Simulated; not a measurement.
# K2H2F4, B3LYP5: a self-consistent calculation at fixed positions

Program: an electronic-structure code (development build), plane waves with its own PAW datasets. The cell matches entry 1010380 of the Crystallography Open Database, at 0.983 times its volume per atom.

## Input

Lengths are in Å, energies in eV and positions fractional. Keys for the starting density, mixing and convergence are left out.

```yaml
crystal:
  lattice:
    - [-2.818456, 2.818456, 3.385129]
    - [2.818456, -2.818456, 3.385129]
    - [2.818456, 2.818456, -3.385129]
  atoms:
    - { symbol: K, position: [0.0, 0.0, 0.0] }
    - { symbol: K, position: [0.5, 0.5, 0.0] }
    - { symbol: H, position: [0.5, 0.0, 0.5] }
    - { symbol: H, position: [0.0, 0.5, 0.5] }
    - { symbol: F, position: [0.6408, 0.1408, 0.7816] }
    - { symbol: F, position: [0.1408, 0.3592, 0.5] }
    - { symbol: F, position: [0.3592, 0.8592, 0.2184] }
    - { symbol: F, position: [0.8592, 0.6408, 0.5] }
kpoints:
  mp_grid: { grid: [3, 3, 3], shift: [0, 0, 0] }
magnetization:
  spin_polarized: false
scf:
  occupations: { method: cold, width: 0.1011 }
hamiltonian:
  pseudopotentials: { kind: paw }
  xc: b3lyp5
basis:
  ecutwfc: 420
```

## Result

The hybrid ran on the mesh above. Its free energy and density were then corrected to a 4×4×5 mesh, by adding the change that a BLYP run showed between the two meshes.

- Free energy: -6359.2050 eV per cell, -794.9006 eV per atom (its zero depends on the PAW datasets)
- Valence electrons: 48
- k-points at the start of the run: 6
- Spin: not polarised

Electrons near each atom are the smooth valence density's integral over a sphere (radii in Å: K 1.40, H 0.66, F 0.96). The spheres may overlap, only waves up to 11 Å⁻¹ are summed, and the values aren't ionic charges.

| Atom | Electrons |
|---|---|
| K 1 | 8.22 |
| K 2 | 8.22 |
| H 3 | 0.96 |
| H 4 | 0.96 |
| F 5 | 6.86 |
| F 6 | 6.86 |
| F 7 | 6.86 |
| F 8 | 6.86 |

Long-wave Fourier components of the smooth valence density, as its integral over the cell times exp(-iG·r), in electrons:

| h k l | d, Å | Re | Im |
|---|---|---|---|
| 0 0 1 | 3.986 | 1.36 | 0.00 |
| 1 -1 0 | 3.986 | 1.36 | 0.00 |
| 1 1 -1 | 3.385 | 35.9 | 0.00 |
| 1 -1 1 | 2.818 | 6.23 | 0.00 |
| 1 -1 -1 | 2.818 | 6.23 | 0.00 |
| 0 2 -1 | 2.580 | -0.09 | 0.00 |
| 1 1 0 | 2.580 | -0.09 | 0.00 |
| 1 1 -2 | 2.580 | -0.09 | 0.00 |
| 2 0 -1 | 2.580 | -0.09 | 0.00 |
| 2 -1 0 | 2.362 | 14.4 | 0.00 |
| 0 1 1 | 2.362 | 14.4 | 0.00 |
| 0 1 -2 | 2.362 | -14.4 | 0.00 |
| 1 0 1 | 2.362 | -14.4 | 0.00 |
| 1 0 -2 | 2.362 | 14.4 | 0.00 |

This state isn't known to be the ground state.
